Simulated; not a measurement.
# Bi2Fe2O6, PBE: a self-consistent calculation at fixed positions

Program: an electronic-structure code (development build), plane waves with its own PAW datasets. The cell matches entry 2102910 of the Crystallography Open Database, at 1.018 times its volume per atom.

## Input

Lengths are in Å, energies in eV and positions fractional. Keys for the starting density, mixing and convergence are left out.

```yaml
crystal:
  lattice:
    - [5.621984, 0.0, 0.0]
    - [-2.810992, 4.868788, 0.0]
    - [-2.810992, 1.622929, 4.662622]
  atoms:
    - { symbol: Bi, position: [0.0, 0.0, 0.0] }
    - { symbol: Bi, position: [0.5, 0.5, 0.5] }
    - { symbol: Fe, position: [0.22067, 0.77933, 0.66201] }
    - { symbol: Fe, position: [0.72067, 0.27933, 0.16201] }
    - { symbol: O, position: [0.40026, 0.06504, 0.85768] }
    - { symbol: O, position: [0.93496, 0.47754, 0.85768] }
    - { symbol: O, position: [0.52246, 0.59974, 0.85768] }
    - { symbol: O, position: [0.43496, 0.09974, 0.35768] }
    - { symbol: O, position: [0.02246, 0.56504, 0.35768] }
    - { symbol: O, position: [0.90026, 0.97754, 0.35768] }
kpoints:
  mp_grid: { grid: [4, 4, 4], shift: [0.0, 0.0, 0.0] }
magnetization:
  spin_polarized: false
scf:
  occupations: { method: fermi_dirac }
  lower_state_search: "off"
hamiltonian:
  pseudopotentials: { kind: paw }
  xc: pbe
basis:
  ecutwfc: 420
```

## Result

- Free energy: -37154.0316 eV per cell, -3715.4032 eV per atom (its zero depends on the PAW datasets)
- Energy extrapolated to zero smearing: -37153.8571 eV per cell
- Valence electrons: 98
- k-points at the start of the run: 13
- Spin: not polarised

Electrons near each atom are the smooth valence density's integral over a sphere (radii in Å: Bi 1.40, Fe 1.40, O 0.95). The spheres may overlap, only waves up to 11 Å⁻¹ are summed, and the values aren't ionic charges.

| Atom | Electrons |
|---|---|
| Bi 1 | 12.61 |
| Bi 2 | 12.61 |
| Fe 3 | 16.00 |
| Fe 4 | 16.00 |
| O 5 | 5.61 |
| O 6 | 5.61 |
| O 7 | 5.61 |
| O 8 | 5.61 |
| O 9 | 5.61 |
| O 10 | 5.61 |

Long-wave Fourier components of the smooth valence density, as its integral over the cell times exp(-iG·r), in electrons:

| h k l | d, Å | Re | Im |
|---|---|---|---|
| 0 1 1 | 3.996 | -10.2 | -16.0 |
| 1 0 -1 | 3.996 | -10.2 | 16.0 |
| 1 -1 0 | 3.996 | -10.2 | -16.0 |
| 0 1 -1 | 2.840 | 26.6 | -8.64 |
| 1 -1 -2 | 2.840 | 26.6 | -8.64 |
| 1 0 1 | 2.840 | 26.6 | 8.64 |
| 1 1 0 | 2.811 | 26.9 | 0.00 |
| 1 -2 -1 | 2.811 | 26.9 | 0.00 |
| 2 -1 -1 | 2.811 | 26.9 | 0.00 |
| 1 -2 0 | 2.407 | 8.41 | -6.69 |
| 1 -2 -2 | 2.407 | -8.41 | -6.69 |
| 1 1 1 | 2.407 | 8.41 | -6.69 |
| 1 1 -1 | 2.407 | -8.41 | -6.69 |
| 2 -1 0 | 2.407 | -8.41 | 6.69 |

This state isn't known to be the ground state.
